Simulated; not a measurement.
# Rb6Cl12Sc2, a composed functional: a self-consistent calculation at fixed positions

Program: an electronic-structure code (development build), plane waves with its own PAW datasets. The cell is disordered. It was generated, and needn't be a real material.

## Input

Lengths are in Å, energies in eV and positions fractional. Keys for the starting density, mixing and convergence are left out.

```yaml
crystal:
  lattice:
    - [8.391442, -0.021775, -1.709781]
    - [0.625664, 7.5839, -0.18216]
    - [0.318095, 0.151608, 9.611886]
  atoms:
    - { symbol: Rb, position: [0.829665, 0.419357, 0.966351] }
    - { symbol: Rb, position: [0.021403, 0.042171, 0.243748] }
    - { symbol: Rb, position: [0.742663, 0.790223, 0.454122] }
    - { symbol: Rb, position: [0.446203, 0.680726, 0.713756] }
    - { symbol: Rb, position: [0.28046, 0.313066, 0.928233] }
    - { symbol: Rb, position: [0.592933, 0.348474, 0.276477] }
    - { symbol: Cl, position: [0.040759, 0.146697, 0.675556] }
    - { symbol: Cl, position: [0.334739, 0.349658, 0.486873] }
    - { symbol: Cl, position: [0.034686, 0.676405, 0.709035] }
    - { symbol: Cl, position: [0.346135, 0.891715, 0.98404] }
    - { symbol: Cl, position: [0.125477, 0.732645, 0.48007] }
    - { symbol: Cl, position: [0.397401, 0.942174, 0.247334] }
    - { symbol: Cl, position: [0.113357, 0.694055, 0.996543] }
    - { symbol: Cl, position: [0.204987, 0.635396, 0.252492] }
    - { symbol: Cl, position: [0.369184, 0.099724, 0.65776] }
    - { symbol: Cl, position: [0.595797, 0.74783, 0.122868] }
    - { symbol: Cl, position: [0.597183, 0.053991, 0.033002] }
    - { symbol: Cl, position: [0.955661, 0.510626, 0.292843] }
    - { symbol: Sc, position: [0.815571, 0.879853, 0.86418] }
    - { symbol: Sc, position: [0.684025, 0.206511, 0.63859] }
kpoints:
  mp_grid: { grid: [2, 3, 2], shift: [0.5, 0.5, 0.5] }
magnetization:
  spin_polarized: false
scf:
  occupations: { method: methfessel_paxton, width: 0.012 }
  lower_state_search: "off"
hamiltonian:
  pseudopotentials: { kind: paw }
  xc: { exchange: pbe, correlation: pbe }
basis:
  ecutwfc: 420
```

## Result

- Free energy: -36840.4182 eV per cell, -1842.0209 eV per atom (its zero depends on the PAW datasets)
- Energy extrapolated to zero smearing: -36840.4181 eV per cell
- Valence electrons: 160
- k-points at the start of the run: 6
- Spin: not polarised

Electrons near each atom are the smooth valence density's integral over a sphere (radii in Å: Rb 1.40, Cl 1.28, Sc 1.40). The spheres may overlap, only waves up to 11 Å⁻¹ are summed, and the values aren't ionic charges.

| Atom | Electrons |
|---|---|
| Rb 1 | 7.46 |
| Rb 2 | 7.44 |
| Rb 3 | 7.46 |
| Rb 4 | 7.46 |
| Rb 5 | 7.46 |
| Rb 6 | 7.46 |
| Cl 7 | 6.12 |
| Cl 8 | 6.15 |
| Cl 9 | 6.14 |
| Cl 10 | 6.22 |
| Cl 11 | 6.15 |
| Cl 12 | 6.20 |
| Cl 13 | 6.16 |
| Cl 14 | 6.11 |
| Cl 15 | 6.16 |
| Cl 16 | 6.23 |
| Cl 17 | 6.21 |
| Cl 18 | 6.21 |
| Sc 19 | 9.21 |
| Sc 20 | 9.24 |

Long-wave Fourier components of the smooth valence density, as its integral over the cell times exp(-iG·r), in electrons:

| h k l | d, Å | Re | Im |
|---|---|---|---|
| 0 0 1 | 9.483 | 5.77 | 1.75 |
| 1 0 0 | 8.414 | -1.46 | -2.73 |
| 0 1 0 | 7.585 | 7.57 | 12.4 |
| 1 0 -1 | 6.892 | 0.45 | 1.15 |
| 0 1 1 | 5.948 | 10.9 | 13.6 |
| 0 1 -1 | 5.899 | -1.93 | -0.34 |
| 1 1 0 | 5.882 | -4.85 | 14.5 |
| 1 0 1 | 5.828 | -4.48 | 4.09 |
| 1 -1 0 | 5.415 | -13.3 | -6.35 |
| 1 1 -1 | 5.266 | 0.66 | -7.95 |
| 1 -1 -1 | 4.951 | -3.63 | -1.97 |
| 1 1 1 | 4.768 | -14.5 | -9.58 |
| 0 0 2 | 4.741 | -5.11 | -3.43 |
| 1 -1 1 | 4.488 | -12.7 | 11.0 |

This state isn't known to be the ground state.
